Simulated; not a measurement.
# CdSnNa2S4, PBE: a self-consistent calculation at fixed positions

Program: an electronic-structure code (development build), plane waves with its own PAW datasets. The cell is strained, with displaced atoms. It was generated, and needn't be a real material.

## Input

Lengths are in Å, energies in eV and positions fractional. Keys for the starting density, mixing and convergence are left out.

```yaml
crystal:
  lattice:
    - [4.594195, 4.71451, -0.052722]
    - [4.777245, -4.894859, 0.029456]
    - [4.704608, -0.049527, -4.77726]
  atoms:
    - { symbol: Cd, position: [0.057811, 0.982788, 0.493002] }
    - { symbol: Sn, position: [0.276615, 0.734165, 0.012912] }
    - { symbol: Na, position: [0.780843, 0.179526, 0.014122] }
    - { symbol: Na, position: [0.540264, 0.48047, 0.506136] }
    - { symbol: S, position: [0.581843, 0.835583, 0.001036] }
    - { symbol: S, position: [0.146987, 0.363492, 0.016721] }
    - { symbol: S, position: [0.381228, 0.098303, 0.519739] }
    - { symbol: S, position: [0.89549, 0.643628, 0.441478] }
kpoints:
  mp_grid: { grid: [4, 3, 4], shift: [0.0, 0.0, 0.0] }
magnetization:
  spin_polarized: false
scf:
  occupations: { method: fermi_dirac }
  lower_state_search: "off"
hamiltonian:
  pseudopotentials: { kind: paw }
  xc: pbe
basis:
  ecutwfc: 420
```

## Result

- Free energy: -20864.0719 eV per cell, -2608.0090 eV per atom (its zero depends on the PAW datasets)
- Energy extrapolated to zero smearing: -20864.0718 eV per cell
- Valence electrons: 76
- k-points at the start of the run: 26
- Spin: not polarised

Electrons near each atom are the smooth valence density's integral over a sphere (radii in Å: Cd 1.40, Sn 1.40, Na 1.40, S 1.32). The spheres may overlap, only waves up to 11 Å⁻¹ are summed, and the values aren't ionic charges.

| Atom | Electrons |
|---|---|
| Cd 1 | 18.66 |
| Sn 2 | 12.49 |
| Na 3 | 8.23 |
| Na 4 | 8.47 |
| S 5 | 5.61 |
| S 6 | 5.23 |
| S 7 | 5.30 |
| S 8 | 5.31 |

Long-wave Fourier components of the smooth valence density, as the integral over the cell of the density times exp(-iG·r), in electrons:

| h k l | d, Å | Re | Im |
|---|---|---|---|
| 0 1 0 | 5.575 | 11.9 | 6.59 |
| 0 1 1 | 5.537 | -7.22 | 3.61 |
| 1 0 1 | 5.457 | -9.70 | -3.34 |
| 1 0 0 | 5.373 | 7.15 | -9.39 |
| 1 -1 0 | 4.801 | 5.29 | -3.02 |
| 0 0 1 | 4.765 | -5.76 | -3.57 |
| 1 1 1 | 4.683 | -5.15 | 3.54 |
| 0 2 1 | 3.419 | -37.4 | 1.37 |
| 1 -1 1 | 3.412 | -32.3 | 28.9 |
| 1 -1 -1 | 3.353 | -32.0 | 27.0 |
| 1 1 2 | 3.352 | 24.6 | -7.19 |
| 1 1 0 | 3.329 | 24.1 | -4.44 |
| 2 0 1 | 3.290 | -30.7 | 7.61 |
| 1 -2 0 | 2.930 | 1.23 | -0.39 |

This state isn't known to be the ground state.
